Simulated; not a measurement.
# Tl2Sb2Se4, a composed functional: a self-consistent calculation at fixed positions

Program: an electronic-structure code (development build), plane waves with its own PAW datasets. The cell is a known structure type with other elements put in, then strained and with its atoms displaced. It was generated, and needn't be a real material.

## Input

Lengths are in Å, energies in eV and positions fractional. Keys for the starting density, mixing and convergence are left out.

```yaml
crystal:
  lattice:
    - [0.023125, -0.114535, 6.841518]
    - [4.32229, -4.393018, 3.507137]
    - [4.305235, 4.399088, -3.478116]
  atoms:
    - { symbol: Tl, position: [0.264256, 0.003377, 0.000781] }
    - { symbol: Tl, position: [0.76015, 0.972447, 0.980107] }
    - { symbol: Sb, position: [0.722601, 0.533071, 0.488832] }
    - { symbol: Sb, position: [0.265728, 0.496939, 0.49057] }
    - { symbol: Se, position: [0.659203, 0.528352, 0.850292] }
    - { symbol: Se, position: [0.142744, 0.218218, 0.475417] }
    - { symbol: Se, position: [0.344259, 0.467833, 0.152417] }
    - { symbol: Se, position: [0.849877, 0.811212, 0.52627] }
kpoints:
  mp_grid: { grid: [4, 3, 3], shift: [0.0, 0.0, 0.0] }
magnetization:
  spin_polarized: false
scf:
  occupations: { method: fermi_dirac }
  lower_state_search: "off"
hamiltonian:
  pseudopotentials: { kind: paw }
  xc: { exchange: { pbe: 0.17, slater: 0.83 }, correlation: lyp }
basis:
  ecutwfc: 420
```

## Result

- Free energy: -56286.3587 eV per cell, -7035.7948 eV per atom (its zero depends on the PAW datasets)
- Energy extrapolated to zero smearing: -56286.3050 eV per cell
- Valence electrons: 120
- k-points at the start of the run: 19
- Spin: not polarised

Electrons near each atom are the smooth valence density's integral over a sphere (radii in Å: Tl 1.40, Sb 1.40, Se 1.40). The spheres may overlap, only waves up to 11 Å⁻¹ are summed, and the values aren't ionic charges.

| Atom | Electrons |
|---|---|
| Tl 1 | 11.12 |
| Tl 2 | 11.11 |
| Sb 3 | 13.15 |
| Sb 4 | 13.15 |
| Se 5 | 14.86 |
| Se 6 | 15.02 |
| Se 7 | 14.92 |
| Se 8 | 15.03 |

Long-wave Fourier components of the smooth valence density, as its integral over the cell times exp(-iG·r), in electrons:

| h k l | d, Å | Re | Im |
|---|---|---|---|
| 0 0 1 | 6.122 | -15.5 | -0.33 |
| 0 1 0 | 6.112 | -23.8 | 2.91 |
| 1 1 -1 | 5.459 | 3.65 | -1.31 |
| 1 1 0 | 5.377 | -7.45 | 1.12 |
| 1 0 -1 | 5.342 | 1.12 | -0.63 |
| 1 0 0 | 5.285 | -1.99 | 0.47 |
| 0 1 -1 | 4.337 | 26.1 | -3.14 |
| 0 1 1 | 4.314 | 9.85 | 2.81 |
| 2 1 -1 | 3.419 | 12.3 | 2.78 |
| 1 2 -1 | 3.418 | 32.4 | -2.54 |
| 1 1 -2 | 3.412 | -41.9 | 0.60 |
| 1 2 0 | 3.392 | -28.0 | 3.01 |
| 1 0 -2 | 3.377 | 29.6 | 0.28 |
| 1 1 1 | 3.352 | 30.0 | -1.14 |

This state isn't known to be the ground state.
